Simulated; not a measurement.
# HCl, PBE: a self-consistent calculation at fixed positions

Program: an electronic-structure code (development build), plane waves with its own PAW datasets. The cell is disordered. It was generated, and needn't be a real material.

## Input

Lengths are in Å, energies in eV and positions fractional. Keys for the starting density, mixing and convergence are left out.

```yaml
crystal:
  lattice:
    - [3.367054, 0.022537, 0.458436]
    - [-0.698639, 3.52201, 0.326512]
    - [-0.160083, 0.166963, 3.938406]
  atoms:
    - { symbol: H, position: [0.514598, 0.79588, 0.348641] }
    - { symbol: Cl, position: [0.045519, 0.137536, 0.772659] }
kpoints:
  mp_grid: { grid: [5, 5, 5], shift: [0.0, 0.0, 0.0] }
magnetization:
  spin_polarized: false
scf:
  occupations: { method: fermi_dirac }
  lower_state_search: "off"
hamiltonian:
  pseudopotentials: { kind: paw }
  xc: pbe
basis:
  ecutwfc: 420
```

## Result

- Free energy: -1092.5527 eV per cell, -546.2764 eV per atom (its zero depends on the PAW datasets)
- Energy extrapolated to zero smearing: -1092.5286 eV per cell
- Valence electrons: 8
- k-points at the start of the run: 63
- Spin: not polarised

Electrons near each atom are the smooth valence density's integral over a sphere (radii in Å: H 0.66, Cl 1.28). The spheres may overlap, only waves up to 11 Å⁻¹ are summed, and the values aren't ionic charges.

| Atom | Electrons |
|---|---|
| H 1 | 0.31 |
| Cl 2 | 5.91 |

Long-wave Fourier components of the smooth valence density, as its integral over the cell times exp(-iG·r), in electrons:

| h k l | d, Å | Re | Im |
|---|---|---|---|
| 0 0 1 | 3.877 | 0.31 | 4.10 |
| 0 1 0 | 3.506 | 2.86 | -2.66 |
| 1 0 0 | 3.322 | 3.29 | -1.06 |
| 0 1 1 | 2.834 | 2.85 | 1.35 |
| 1 0 1 | 2.690 | 1.43 | 2.87 |
| 1 -1 0 | 2.677 | 2.29 | 1.90 |
| 0 1 -1 | 2.416 | -1.81 | -1.82 |
| 1 0 -1 | 2.383 | -0.19 | -2.49 |
| 1 -1 -1 | 2.228 | 1.08 | -1.63 |
| 1 1 0 | 2.211 | 0.66 | -1.94 |
| 1 -1 1 | 2.180 | -0.49 | 1.48 |
| 1 1 1 | 2.091 | 1.39 | 0.64 |
| 0 0 2 | 1.939 | -1.23 | 0.52 |
| 0 1 2 | 1.824 | -0.56 | 0.87 |

This state isn't known to be the ground state.
